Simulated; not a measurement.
# BPrPd3, PBE: a self-consistent calculation at fixed positions

Program: an electronic-structure code (development build), plane waves with its own PAW datasets. The cell is strained, with displaced atoms. It was generated, and needn't be a real material.

## Input

Lengths are in Å, energies in eV and positions fractional. Keys for the starting density, mixing and convergence are left out.

```yaml
crystal:
  lattice:
    - [4.219129, 0.061715, -0.037396]
    - [0.061715, 4.262038, 0.046608]
    - [-0.037396, 0.046608, 4.244551]
  atoms:
    - { symbol: B, position: [0.468589, 0.504426, 0.477561], spin: 0.0 }
    - { symbol: Pr, position: [0.986705, 0.009285, 0.015693], spin: -2.0 }
    - { symbol: Pd, position: [0.985713, 0.520621, 0.519023], spin: 1.0 }
    - { symbol: Pd, position: [0.495814, 0.006101, 0.491598], spin: 1.0 }
    - { symbol: Pd, position: [0.500042, 0.495584, 0.006244], spin: 1.0 }
  symmetry: { detect: false, time_reversal: true }
kpoints:
  mp_grid: { grid: [4, 4, 4], shift: [0.5, 0.0, 0.0] }
magnetization:
  spin_polarized: true
scf:
  occupations: { method: fermi_dirac }
  lower_state_search: "off"
hamiltonian:
  pseudopotentials: { kind: paw }
  xc: pbe
basis:
  ecutwfc: 420
```

## Result

- Free energy: -28011.3146 eV per cell, -5602.2629 eV per atom (its zero depends on the PAW datasets)
- Energy extrapolated to zero smearing: -28011.1878 eV per cell
- Valence electrons: 70
- k-points at the start of the run: 32
- Spin: collinear
- Total spin moment of the cell: about -2.1 μB

Electrons near each atom are the smooth valence density's integral over a sphere (radii in Å: B 1.15, Pr 1.40, Pd 1.40). The spheres may overlap, only waves up to 11 Å⁻¹ are summed, and the values aren't ionic charges. The spin moments are the program's own, from other spheres that don't overlap.

| Atom | Electrons | Spin moment, μB |
|---|---|---|
| B 1 | 3.26 | 0.01 |
| Pr 2 | 10.56 | -2.04 |
| Pd 3 | 17.59 | 0.01 |
| Pd 4 | 17.57 | 0.02 |
| Pd 5 | 17.60 | 0.02 |

Long-wave Fourier components of the smooth valence density, as its integral over the cell times exp(-iG·r), in electrons:

| h k l | d, Å | Re | Im |
|---|---|---|---|
| 0 1 0 | 4.260 | -8.01 | 0.48 |
| 0 0 1 | 4.243 | -8.02 | -0.73 |
| 1 0 0 | 4.217 | -8.14 | 1.19 |
| 1 1 0 | 3.042 | -4.68 | 1.34 |
| 0 1 1 | 3.040 | -5.12 | -3.67 |
| 1 0 -1 | 3.019 | -4.51 | -2.10 |
| 0 1 -1 | 2.973 | -4.64 | 0.14 |
| 1 0 1 | 2.964 | -4.79 | 2.12 |
| 1 -1 0 | 2.954 | -4.50 | -2.49 |
| 1 1 1 | 2.476 | 32.2 | -1.88 |
| 1 1 -1 | 2.469 | 32.1 | 1.27 |
| 1 -1 -1 | 2.457 | 31.4 | 4.31 |
| 1 -1 1 | 2.393 | 30.9 | 1.22 |
| 0 2 0 | 2.130 | 27.4 | -2.61 |

This state isn't known to be the ground state. An open f shell has many self-consistent states, and a run often ends in a higher one.
